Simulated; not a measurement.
# GeLiAl, a composed functional: a self-consistent calculation at fixed positions

Program: an electronic-structure code (development build), plane waves with its own PAW datasets. The cell is a known structure type with other elements put in, at an estimated volume, with no exact symmetry. It was generated, and needn't be a real material.

## Input

Lengths are in Å, energies in eV and positions fractional. Keys for the starting density, mixing and convergence are left out.

```yaml
crystal:
  lattice:
    - [-0.04527168, 2.99490824, 2.98691194]
    - [3.05314022, -0.0734602, 3.01510046]
    - [3.00471405, 2.97467059, -0.02503402]
  atoms:
    - { symbol: Ge, position: [0.516548, 0.515457, 0.510214] }
    - { symbol: Li, position: [0.858187, 0.745309, 0.693682] }
    - { symbol: Al, position: [0.289103, 0.151587, 0.269005] }
kpoints:
  mp_grid: { grid: [5, 5, 5], shift: [0.5, 0.0, 0.5] }
magnetization:
  spin_polarized: false
scf:
  occupations: { method: fermi_dirac, width: 0.0145 }
  lower_state_search: "off"
hamiltonian:
  pseudopotentials: { kind: paw }
  xc:
    exchange: { pbe: { weight: 1.0, kappa: 0.734, mu: 0.2763 } }
    correlation: pbesol
basis:
  ecutwfc: 420
```

## Result

- Free energy: -5078.5856 eV per cell, -1692.8619 eV per atom (its zero depends on the PAW datasets)
- Energy extrapolated to zero smearing: -5078.5854 eV per cell
- Valence electrons: 20
- k-points at the start of the run: 63
- Spin: not polarised

Electrons near each atom are the smooth valence density's integral over a sphere (radii in Å: Ge 1.40, Li 1.40, Al 1.40). The spheres may overlap, only waves up to 11 Å⁻¹ are summed, and the values aren't ionic charges.

| Atom | Electrons |
|---|---|
| Ge 1 | 13.21 |
| Li 2 | 2.92 |
| Al 3 | 2.09 |

Long-wave Fourier components of the smooth valence density, as the integral over the cell of the density times exp(-iG·r), in electrons:

| h k l | d, Å | Re | Im |
|---|---|---|---|
| 0 1 0 | 3.555 | -10.2 | 2.35 |
| 1 0 0 | 3.511 | -9.49 | 1.81 |
| 0 0 1 | 3.481 | -11.4 | 1.74 |
| 1 1 1 | 3.442 | -10.9 | 1.61 |
| 0 1 1 | 3.050 | 7.52 | -2.56 |
| 1 0 1 | 3.020 | 7.41 | -0.85 |
| 1 1 0 | 3.013 | 7.65 | -0.99 |
| 1 -1 0 | 2.180 | 8.82 | -0.99 |
| 0 1 -1 | 2.152 | 9.03 | -0.82 |
| 1 2 1 | 2.144 | 8.56 | -3.16 |
| 1 0 -1 | 2.143 | 8.37 | -1.62 |
| 2 1 1 | 2.115 | 7.86 | -3.98 |
| 1 1 2 | 2.114 | 8.71 | -2.36 |
| 0 2 1 | 1.855 | -5.82 | 0.37 |

This state isn't known to be the ground state.
